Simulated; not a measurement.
# Br4K2Se2S2, a composed functional: a self-consistent calculation at fixed positions

Program: an electronic-structure code (development build), plane waves with its own PAW datasets. The cell is a known structure type with other elements put in, at an estimated volume. It was generated, and needn't be a real material.

## Input

Lengths are in Å, energies in eV and positions fractional. Keys for the starting density, mixing and convergence are left out.

```yaml
crystal:
  lattice:
    - [8.476206, 0.0, 0.0]
    - [0.0, 6.894679, 0.0]
    - [-1.72703, 0.0, 5.401737]
  atoms:
    - { symbol: Br, position: [0.6891, 0.0363, 0.3323] }
    - { symbol: Br, position: [0.3109, 0.5363, 0.6677] }
    - { symbol: Br, position: [0.3109, 0.9637, 0.6677] }
    - { symbol: Br, position: [0.6891, 0.4637, 0.3323] }
    - { symbol: K, position: [0.2894, 0.25, 0.1517] }
    - { symbol: K, position: [0.7106, 0.75, 0.8483] }
    - { symbol: Se, position: [0.8814, 0.25, 0.7818] }
    - { symbol: Se, position: [0.1186, 0.75, 0.2182] }
    - { symbol: S, position: [0.8278, 0.25, 0.4245] }
    - { symbol: S, position: [0.1722, 0.75, 0.5755] }
kpoints:
  mp_grid: { grid: [1, 2, 2], shift: [0, 0, 0] }
magnetization:
  spin_polarized: false
scf:
  occupations: { method: fermi_dirac, width: 0.0157 }
hamiltonian:
  pseudopotentials: { kind: paw }
  xc: { exchange: pbe, correlation: pbe, exx: { coeff: 0.06 } }
total_charge: 2
basis:
  ecutwfc: 420
```

## Result

The hybrid ran on the mesh above. Its free energy and density were then corrected to a 3×3×4 mesh, by adding the change that a PBE run showed between the two meshes.

- Free energy: -26956.5463 eV per cell, -2695.6546 eV per atom (its zero depends on the PAW datasets)
- Valence electrons: 88
- k-points at the start of the run: 4
- Spin: not polarised

Electrons near each atom are the smooth valence density's integral over a sphere (radii in Å: Br 1.40, K 1.40, Se 1.40, S 1.32). The spheres may overlap, only waves up to 11 Å⁻¹ are summed, and the values aren't ionic charges.

| Atom | Electrons |
|---|---|
| Br 1 | 6.57 |
| Br 2 | 6.57 |
| Br 3 | 6.57 |
| Br 4 | 6.57 |
| K 5 | 7.78 |
| K 6 | 7.78 |
| Se 7 | 15.38 |
| Se 8 | 15.38 |
| S 9 | 6.78 |
| S 10 | 6.78 |

Long-wave Fourier components of the smooth valence density, as its integral over the cell times exp(-iG·r), in electrons:

| h k l | d, Å | Re | Im |
|---|---|---|---|
| 1 0 0 | 8.074 | 14.2 | 0.00 |
| 0 0 1 | 5.402 | -4.35 | 0.00 |
| 1 0 -1 | 5.296 | 11.9 | 0.00 |
| 1 1 0 | 5.243 | 17.4 | 0.00 |
| 1 -1 0 | 5.243 | -17.4 | 0.00 |
| 0 1 1 | 4.252 | 8.19 | 0.00 |
| 0 1 -1 | 4.252 | -8.19 | 0.00 |
| 1 1 -1 | 4.200 | -32.4 | 0.00 |
| 1 -1 -1 | 4.200 | 32.4 | 0.00 |
| 2 0 0 | 4.037 | -25.0 | 0.00 |
| 1 0 1 | 3.966 | -8.61 | 0.00 |
| 2 0 -1 | 3.843 | 29.7 | 0.00 |
| 2 1 0 | 3.484 | 31.7 | 0.00 |
| 2 -1 0 | 3.484 | -31.7 | 0.00 |

This state isn't known to be the ground state.
